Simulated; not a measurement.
# C5SeH12, r2SCAN: a self-consistent calculation at fixed positions

Program: an electronic-structure code (development build), plane waves with its own PAW datasets. The system is an isolated atom, molecule or cluster in a periodic box.

## Input

Lengths are in Å, energies in eV and positions fractional. Keys for the starting density, mixing and convergence are left out.

```yaml
crystal:
  lattice:
    - [16.248484, 0.0, 0.0]
    - [0.0, 15.391988, 0.0]
    - [0.0, 0.0, 14.808502]
  atoms:
    - { symbol: C, position: [0.598911542, 0.552996112, 0.419610791] }
    - { symbol: C, position: [0.549177982, 0.540191835, 0.507068174] }
    - { symbol: C, position: [0.466067368, 0.583329902, 0.49576808] }
    - { symbol: Se, position: [0.394612358, 0.508460952, 0.418383623] }
    - { symbol: C, position: [0.404684006, 0.40080485, 0.493184434] }
    - { symbol: C, position: [0.396077638, 0.422136079, 0.591444198] }
    - { symbol: H, position: [0.662518963, 0.544179606, 0.433146637] }
    - { symbol: H, position: [0.587596407, 0.61743769, 0.393122922] }
    - { symbol: H, position: [0.578472336, 0.505304097, 0.370297775] }
    - { symbol: H, position: [0.544460999, 0.474613272, 0.522310989] }
    - { symbol: H, position: [0.582454784, 0.571388863, 0.560766143] }
    - { symbol: H, position: [0.437781832, 0.589505675, 0.561195083] }
    - { symbol: H, position: [0.471515288, 0.643739644, 0.463601101] }
    - { symbol: H, position: [0.357685605, 0.356260356, 0.472902268] }
    - { symbol: H, position: [0.463421443, 0.373370617, 0.480983166] }
    - { symbol: H, position: [0.395805598, 0.36462999, 0.629702225] }
    - { symbol: H, position: [0.337481037, 0.455676003, 0.603411884] }
    - { symbol: H, position: [0.443146639, 0.461405993, 0.614097806] }
kpoints:
  mp_grid: { grid: [1, 1, 1], shift: [0.0, 0.0, 0.0] }
magnetization:
  spin_polarized: false
scf:
  occupations: { method: fermi_dirac }
  lower_state_search: "off"
hamiltonian:
  pseudopotentials: { kind: paw }
  xc: r2scan
basis:
  ecutwfc: 500
```

## Result

- Free energy: -6929.7055 eV per cell, -384.9836 eV per atom (its zero depends on the PAW datasets)
- Energy extrapolated to zero smearing: -6929.7055 eV per cell
- Valence electrons: 48
- k-points at the start of the run: 1
- Spin: not polarised

Electrons near each atom are the smooth valence density's integral over a sphere (radii in Å: C 1.06, Se 1.40, H 0.66). The spheres may overlap, only waves up to 11 Å⁻¹ are summed, and the values aren't ionic charges.

| Atom | Electrons |
|---|---|
| C 1 | 4.68 |
| C 2 | 4.76 |
| C 3 | 4.52 |
| Se 4 | 15.24 |
| C 5 | 4.53 |
| C 6 | 4.79 |
| H 7 | 0.92 |
| H 8 | 0.89 |
| H 9 | 0.89 |
| H 10 | 0.96 |
| H 11 | 0.91 |
| H 12 | 0.91 |
| H 13 | 0.93 |
| H 14 | 0.91 |
| H 15 | 0.93 |
| H 16 | 0.93 |
| H 17 | 0.87 |
| H 18 | 0.97 |

Long-wave Fourier components of the smooth valence density, as its integral over the cell times exp(-iG·r), in electrons:

| h k l | d, Å | Re | Im |
|---|---|---|---|
| 1 0 0 | 16.248 | -39.2 | -12.4 |
| 0 1 0 | 15.392 | -43.1 | 0.77 |
| 0 0 1 | 14.809 | -42.3 | -7.09 |
| 1 1 0 | 11.174 | 30.8 | 9.84 |
| 1 -1 0 | 11.174 | 39.5 | 12.3 |
| 1 0 1 | 10.945 | 34.1 | 16.3 |
| 1 0 -1 | 10.945 | 35.4 | 5.23 |
| 0 1 1 | 10.671 | 40.8 | 6.20 |
| 0 1 -1 | 10.671 | 35.0 | -7.97 |
| 1 1 1 | 8.920 | -28.5 | -14.3 |
| 1 1 -1 | 8.920 | -26.1 | -2.15 |
| 1 -1 1 | 8.920 | -31.5 | -15.8 |
| 1 -1 -1 | 8.920 | -38.0 | -5.89 |
| 2 0 0 | 8.124 | 18.0 | 18.4 |

This state isn't known to be the ground state.
